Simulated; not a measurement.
# TaO4BrHg2, a composed functional: a self-consistent calculation at fixed positions

Program: an electronic-structure code (development build), plane waves with its own PAW datasets. The cell is a known structure type with other elements put in, at an estimated volume, with no exact symmetry. It was generated, and needn't be a real material.

## Input

Lengths are in Å, energies in eV and positions fractional. Keys for the starting density, mixing and convergence are left out.

```yaml
crystal:
  lattice:
    - [3.69502863, 0.00022951, -0.00020636]
    - [0.00022951, 3.6971164, 0.00029595]
    - [-0.00048621, 0.00069961, 8.71347725]
  atoms:
    - { symbol: Ta, position: [0.014369, 0.02706, 0.002982] }
    - { symbol: O, position: [0.494293, 0.973779, 0.838284] }
    - { symbol: O, position: [0.006102, 0.489703, 0.858678] }
    - { symbol: O, position: [0.455451, 0.9878, 0.157803] }
    - { symbol: O, position: [0.009847, 0.516874, 0.136734] }
    - { symbol: Br, position: [0.995685, 0.01211, 0.506787] }
    - { symbol: Hg, position: [0.480443, 0.473083, 0.742797] }
    - { symbol: Hg, position: [0.481658, 0.456709, 0.271994] }
kpoints:
  mp_grid: { grid: [5, 5, 2], shift: [0.0, 0.0, 0.5] }
magnetization:
  spin_polarized: false
scf:
  occupations: { method: fermi_dirac }
  lower_state_search: "off"
hamiltonian:
  pseudopotentials: { kind: paw }
  xc: { exchange: rpbe, correlation: lda }
basis:
  ecutwfc: 420
```

## Result

- Free energy: -43006.8091 eV per cell, -5375.8511 eV per atom (its zero depends on the PAW datasets)
- Energy extrapolated to zero smearing: -43006.7951 eV per cell
- Valence electrons: 84
- k-points at the start of the run: 25
- Spin: not polarised

Electrons near each atom are the smooth valence density's integral over a sphere (radii in Å: Ta 1.40, O 0.95, Br 1.40, Hg 1.40). The spheres may overlap, only waves up to 11 Å⁻¹ are summed, and the values aren't ionic charges.

| Atom | Electrons |
|---|---|
| Ta 1 | 10.88 |
| O 2 | 5.78 |
| O 3 | 5.80 |
| O 4 | 5.78 |
| O 5 | 5.77 |
| Br 6 | 6.09 |
| Hg 7 | 18.97 |
| Hg 8 | 18.76 |

Long-wave Fourier components of the smooth valence density, as its integral over the cell times exp(-iG·r), in electrons:

| h k l | d, Å | Re | Im |
|---|---|---|---|
| 0 0 1 | 8.713 | 15.6 | 0.40 |
| 0 0 2 | 4.357 | -23.5 | 1.96 |
| 0 1 0 | 3.697 | -16.6 | -6.54 |
| 1 0 0 | 3.695 | -16.7 | -6.09 |
| 0 1 1 | 3.404 | 3.88 | -0.04 |
| 0 1 -1 | 3.403 | 6.04 | 0.91 |
| 1 0 -1 | 3.402 | 8.26 | -1.39 |
| 1 0 1 | 3.402 | 6.33 | -1.81 |
| 0 0 3 | 2.905 | -6.37 | -1.59 |
| 0 1 2 | 2.819 | 30.1 | 0.83 |
| 0 1 -2 | 2.819 | 27.9 | 5.99 |
| 1 0 -2 | 2.818 | 34.5 | 5.57 |
| 1 0 2 | 2.818 | 32.8 | 0.20 |
| 1 1 0 | 2.614 | 12.1 | 4.12 |

This state isn't known to be the ground state.
